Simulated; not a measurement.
# Ba2TiClF2, a composed functional: a self-consistent calculation at fixed positions

Program: an electronic-structure code (development build), plane waves with its own PAW datasets. The cell is a known structure type with other elements put in, at an estimated volume. It was generated, and needn't be a real material.

## Input

Lengths are in Å, energies in eV and positions fractional. Keys for the starting density, mixing and convergence are left out.

```yaml
crystal:
  lattice:
    - [2.159832, 3.74093637, 0.0]
    - [-2.159832, 3.74093637, 0.0]
    - [0.0, -2.49395692, 9.64765019]
  atoms:
    - { symbol: Ba, position: [0.255, 0.255, 0.765] }
    - { symbol: Ba, position: [0.745, 0.745, 0.235] }
    - { symbol: Ti, position: [0.5, 0.5, 0.5] }
    - { symbol: Cl, position: [0.0, 0.0, 0.0] }
    - { symbol: F, position: [0.437, 0.437, 0.311] }
    - { symbol: F, position: [0.563, 0.563, 0.689] }
kpoints:
  mp_grid: { grid: [5, 5, 2], shift: [0.0, 0.0, 0.0] }
magnetization:
  spin_polarized: false
scf:
  occupations: { method: cold, width: 0.2657 }
  lower_state_search: "off"
hamiltonian:
  pseudopotentials: { kind: paw }
  xc:
    exchange: { pbe: { weight: 1.0, kappa: 0.875, mu: 0.2515 } }
    correlation: lyp
basis:
  ecutwfc: 420
```

## Result

- Free energy: -17185.6332 eV per cell, -2864.2722 eV per atom (its zero depends on the PAW datasets)
- Energy extrapolated to zero smearing: -17185.6015 eV per cell
- Valence electrons: 53
- k-points at the start of the run: 18
- Spin: not polarised

Electrons near each atom are the smooth valence density's integral over a sphere (radii in Å: Ba 1.40, Ti 1.40, Cl 1.28, F 0.96). The spheres may overlap, only waves up to 11 Å⁻¹ are summed, and the values aren't ionic charges.

| Atom | Electrons |
|---|---|
| Ba 1 | 7.41 |
| Ba 2 | 7.41 |
| Ti 3 | 11.46 |
| Cl 4 | 6.23 |
| F 5 | 6.81 |
| F 6 | 6.81 |

Long-wave Fourier components of the smooth valence density, as its integral over the cell times exp(-iG·r), in electrons:

| h k l | d, Å | Re | Im |
|---|---|---|---|
| 0 0 1 | 9.648 | -8.38 | 0.00 |
| 0 0 2 | 4.824 | -6.04 | 0.00 |
| 0 1 0 | 3.710 | -15.0 | 0.00 |
| 1 0 0 | 3.710 | -15.0 | 0.00 |
| 1 1 -1 | 3.710 | -15.0 | 0.00 |
| 0 1 -1 | 3.622 | 11.6 | 0.00 |
| 1 0 -1 | 3.622 | 11.6 | 0.00 |
| 1 1 0 | 3.622 | 11.6 | 0.00 |
| 0 1 1 | 3.323 | 19.7 | 0.00 |
| 1 0 1 | 3.323 | 19.7 | 0.00 |
| 1 1 -2 | 3.323 | 19.7 | 0.00 |
| 0 0 3 | 3.216 | 4.06 | 0.00 |
| 0 1 -2 | 3.142 | -0.43 | 0.00 |
| 1 0 -2 | 3.142 | -0.43 | 0.00 |

This state isn't known to be the ground state.
